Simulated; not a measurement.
# S8Ta2Cs4Pt2, PBE: a self-consistent calculation at fixed positions

Program: an electronic-structure code (development build), plane waves with its own PAW datasets. The cell is a slab in vacuum. It was generated, and needn't be a real material.

## Input

Lengths are in Å, energies in eV and positions fractional. Keys for the starting density, mixing and convergence are left out.

```yaml
crystal:
  lattice:
    - [12.279908, 0.0, 0.0]
    - [-1.436656, -5.634178, 0.0]
    - [0.0, 0.0, 22.3353085]
  atoms:
    - { symbol: S, position: [0.154348, 0.838037, 0.62372357] }
    - { symbol: S, position: [0.148053, 0.73902, 0.43705701] }
    - { symbol: S, position: [0.361618, 0.435198, 0.43539226] }
    - { symbol: S, position: [0.364156, 0.373324, 0.62513405] }
    - { symbol: S, position: [0.8707, 0.385132, 0.59091046] }
    - { symbol: S, position: [0.865267, 0.938615, 0.46888913] }
    - { symbol: S, position: [0.644122, 0.240228, 0.47014281] }
    - { symbol: S, position: [0.654267, 0.838455, 0.58849036] }
    - { symbol: Ta, position: [0.759798, 0.090317, 0.53070388] }
    - { symbol: Ta, position: [0.249465, 0.587887, 0.37529544] }
    - { symbol: Cs, position: [0.122261, 0.278628, 0.53413565] }
    - { symbol: Cs, position: [0.401323, 0.917427, 0.53300332] }
    - { symbol: Cs, position: [0.899171, 0.418532, 0.3753452] }
    - { symbol: Cs, position: [0.614825, 0.751799, 0.37594852] }
    - { symbol: Pt, position: [0.758312, 0.596128, 0.53052391] }
    - { symbol: Pt, position: [0.245806, 0.067551, 0.37486595] }
kpoints:
  mp_grid: { grid: [2, 3, 1], shift: [0.0, 0.0, 0.0] }
magnetization:
  spin_polarized: false
scf:
  occupations: { method: fermi_dirac }
hamiltonian:
  pseudopotentials: { kind: paw }
  xc: pbe
basis:
  ecutwfc: 420
efield:
  axis: 3
  dipole_correction: true
```

## Result

- Free energy: -74813.5988 eV per cell, -4675.8499 eV per atom (its zero depends on the PAW datasets)
- Energy extrapolated to zero smearing: -74813.2459 eV per cell
- Valence electrons: 146
- k-points at the start of the run: 4
- Spin: not polarised

Electrons near each atom are the smooth valence density's integral over a sphere (radii in Å: S 1.32, Ta 1.40, Cs 1.40, Pt 1.40). The spheres may overlap, only waves up to 11 Å⁻¹ are summed, and the values aren't ionic charges.

| Atom | Electrons |
|---|---|
| S 1 | 4.86 |
| S 2 | 5.51 |
| S 3 | 5.37 |
| S 4 | 4.85 |
| S 5 | 5.29 |
| S 6 | 5.50 |
| S 7 | 5.42 |
| S 8 | 5.50 |
| Ta 9 | 11.80 |
| Ta 10 | 11.27 |
| Cs 11 | 6.70 |
| Cs 12 | 6.70 |
| Cs 13 | 6.68 |
| Cs 14 | 6.68 |
| Pt 15 | 16.89 |
| Pt 16 | 16.81 |

Long-wave Fourier components of the smooth valence density, as its integral over the cell times exp(-iG·r), in electrons:

| h k l | d, Å | Re | Im |
|---|---|---|---|
| 0 0 1 | 22.335 | -122 | -16.4 |
| 1 0 0 | 11.899 | 2.00 | -1.02 |
| 0 0 2 | 11.168 | 65.9 | 18.8 |
| 1 0 1 | 10.502 | -19.3 | -6.85 |
| 1 0 -1 | 10.502 | 15.8 | -6.05 |
| 1 0 2 | 8.143 | 28.7 | 23.5 |
| 1 0 -2 | 8.143 | -26.6 | 23.0 |
| 0 0 3 | 7.445 | -9.39 | -4.29 |
| 1 0 3 | 6.311 | -27.6 | -36.6 |
| 1 0 -3 | 6.311 | 26.9 | -37.4 |
| 2 0 0 | 5.950 | -55.9 | 2.27 |
| 2 0 1 | 5.749 | 45.2 | 8.16 |
| 2 0 -1 | 5.749 | 48.3 | -12.8 |
| 1 -1 0 | 5.662 | 0.14 | -2.01 |

This state isn't known to be the ground state.
